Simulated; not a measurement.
# B4Fe, a composed functional: a self-consistent calculation at fixed positions

Program: an electronic-structure code (development build), plane waves with its own PAW datasets. The system is an isolated atom, molecule or cluster in a periodic box.

## Input

Lengths are in Å, energies in eV and positions fractional. Keys for the starting density, mixing and convergence are left out.

```yaml
crystal:
  lattice:
    - [14.519679, 0.0, 0.0]
    - [0.0, 14.519679, 0.0]
    - [0.0, 0.0, 14.519679]
  atoms:
    - { symbol: B, position: [0.377019182, 0.5, 0.415922685] }
    - { symbol: B, position: [0.5, 0.377019182, 0.584077315] }
    - { symbol: B, position: [0.622980818, 0.5, 0.415922685] }
    - { symbol: Fe, position: [0.5, 0.5, 0.5], spin: 4 }
    - { symbol: B, position: [0.5, 0.622980818, 0.584077315] }
kpoints:
  mp_grid: { grid: [1, 1, 1], shift: [0.0, 0.0, 0.0] }
magnetization:
  spin_polarized: true
scf:
  occupations: { method: cold, width: 0.0931 }
hamiltonian:
  pseudopotentials: { kind: paw }
  xc:
    exchange: { pbe: { weight: 1.0, kappa: 1.064, mu: 0.2344 } }
    correlation: pbe
basis:
  ecutwfc: 420
```

## Result

- Free energy: -5098.5636 eV per cell, -1019.7127 eV per atom (its zero depends on the PAW datasets)
- Energy extrapolated to zero smearing: -5098.5636 eV per cell
- Valence electrons: 28
- k-points at the start of the run: 1 (the crystal's symmetry wasn't imposed)
- Spin: collinear
- Total spin moment of the cell: about 0.0 μB

Electrons near each atom are the smooth valence density's integral over a sphere (radii in Å: B 1.15, Fe 1.40). The spheres may overlap, only waves up to 11 Å⁻¹ are summed, and the values aren't ionic charges. The spin moments are the program's own, from other spheres that don't overlap.

| Atom | Electrons | Spin moment, μB |
|---|---|---|
| B 1 | 2.03 | -0.23 |
| B 2 | 2.03 | -0.23 |
| B 3 | 2.03 | 0.23 |
| Fe 4 | 15.67 | 0.00 |
| B 5 | 2.03 | 0.23 |

Long-wave Fourier components of the smooth valence density, as its integral over the cell times exp(-iG·r), in electrons:

| h k l | d, Å | Re | Im |
|---|---|---|---|
| 0 0 1 | 14.520 | -25.6 | 0.00 |
| 0 1 0 | 14.520 | -25.6 | 0.00 |
| 1 0 0 | 14.520 | -25.6 | 0.00 |
| 0 1 1 | 10.267 | 23.6 | 0.81 |
| 0 1 -1 | 10.267 | 23.6 | -0.81 |
| 1 0 1 | 10.267 | 23.6 | -0.81 |
| 1 0 -1 | 10.267 | 23.6 | 0.81 |
| 1 1 0 | 10.267 | 23.3 | 0.00 |
| 1 -1 0 | 10.267 | 23.3 | 0.00 |
| 1 1 1 | 8.383 | -21.7 | 0.00 |
| 1 1 -1 | 8.383 | -21.7 | 0.00 |
| 1 -1 1 | 8.383 | -21.8 | 0.00 |
| 1 -1 -1 | 8.383 | -21.8 | 0.00 |
| 0 0 2 | 7.260 | 20.0 | 0.00 |

This state isn't known to be the ground state.
